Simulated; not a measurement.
# Sb2P2O10, r2SCAN: a self-consistent calculation at fixed positions

Program: an electronic-structure code (development build), plane waves with its own PAW datasets. The cell is a slab in vacuum. It was generated, and needn't be a real material.

## Input

Lengths are in Å, energies in eV and positions fractional. Keys for the starting density, mixing and convergence are left out.

```yaml
crystal:
  lattice:
    - [7.346983, 0.0, 0.0]
    - [0.204373, -8.163686, 0.0]
    - [0.0, 0.0, 19.62843099]
  atoms:
    - { symbol: Sb, position: [0.183441, 0.537593, 0.56695469] }
    - { symbol: Sb, position: [0.689152, 0.534673, 0.56506575] }
    - { symbol: P, position: [0.926881, 0.20181, 0.56441161] }
    - { symbol: P, position: [0.434409, 0.873108, 0.56364766] }
    - { symbol: O, position: [0.389284, 0.269924, 0.43535691] }
    - { symbol: O, position: [0.271626, 0.762757, 0.53607197] }
    - { symbol: O, position: [0.774586, 0.315372, 0.53532461] }
    - { symbol: O, position: [0.887113, 0.818534, 0.43304531] }
    - { symbol: O, position: [0.657583, 0.599603, 0.46289942] }
    - { symbol: O, position: [0.009109, 0.097396, 0.50696838] }
    - { symbol: O, position: [0.516243, 0.982329, 0.50909275] }
    - { symbol: O, position: [0.156593, 0.486383, 0.46423851] }
    - { symbol: O, position: [0.932573, 0.629808, 0.56275178] }
    - { symbol: O, position: [0.435356, 0.447214, 0.5646107] }
kpoints:
  mp_grid: { grid: [3, 3, 1], shift: [0.5, 0.0, 0.0] }
magnetization:
  spin_polarized: false
scf:
  occupations: { method: cold, width: 0.2324 }
  lower_state_search: "off"
hamiltonian:
  pseudopotentials: { kind: paw }
  xc: r2scan
efield:
  axis: 3
  dipole_correction: true
basis:
  ecutwfc: 500
```

## Result

- Free energy: -20173.0760 eV per cell, -1440.9340 eV per atom (its zero depends on the PAW datasets)
- Energy extrapolated to zero smearing: -20173.0789 eV per cell
- Valence electrons: 100
- k-points at the start of the run: 5
- Spin: not polarised

Electrons near each atom are the smooth valence density's integral over a sphere (radii in Å: Sb 1.40, P 1.39, O 0.95). The spheres may overlap, only waves up to 11 Å⁻¹ are summed, and the values aren't ionic charges.

| Atom | Electrons |
|---|---|
| Sb 1 | 13.34 |
| Sb 2 | 13.38 |
| P 3 | 6.76 |
| P 4 | 6.44 |
| O 5 | 5.01 |
| O 6 | 5.79 |
| O 7 | 5.91 |
| O 8 | 5.01 |
| O 9 | 5.30 |
| O 10 | 5.70 |
| O 11 | 5.70 |
| O 12 | 5.31 |
| O 13 | 5.68 |
| O 14 | 5.66 |

Long-wave Fourier components of the smooth valence density, as the integral over the cell of the density times exp(-iG·r), in electrons:

| h k l | d, Å | Re | Im |
|---|---|---|---|
| 0 0 1 | 19.628 | -93.0 | 15.7 |
| 0 0 2 | 9.814 | 73.8 | -27.5 |
| 0 1 0 | 8.164 | -31.5 | 7.57 |
| 0 1 1 | 7.538 | 26.1 | -17.4 |
| 0 1 -1 | 7.538 | 30.8 | 3.80 |
| 1 0 0 | 7.345 | 0.42 | 0.75 |
| 1 0 1 | 6.879 | -0.27 | -0.67 |
| 1 0 -1 | 6.879 | -0.47 | -0.80 |
| 0 0 3 | 6.543 | -47.5 | 33.0 |
| 0 1 2 | 6.276 | -15.8 | 23.3 |
| 0 1 -2 | 6.276 | -24.0 | -13.8 |
| 1 0 2 | 5.880 | 0.12 | 0.59 |
| 1 0 -2 | 5.880 | 0.36 | 0.81 |
| 1 1 0 | 5.529 | 0.64 | 1.04 |

This state isn't known to be the ground state.
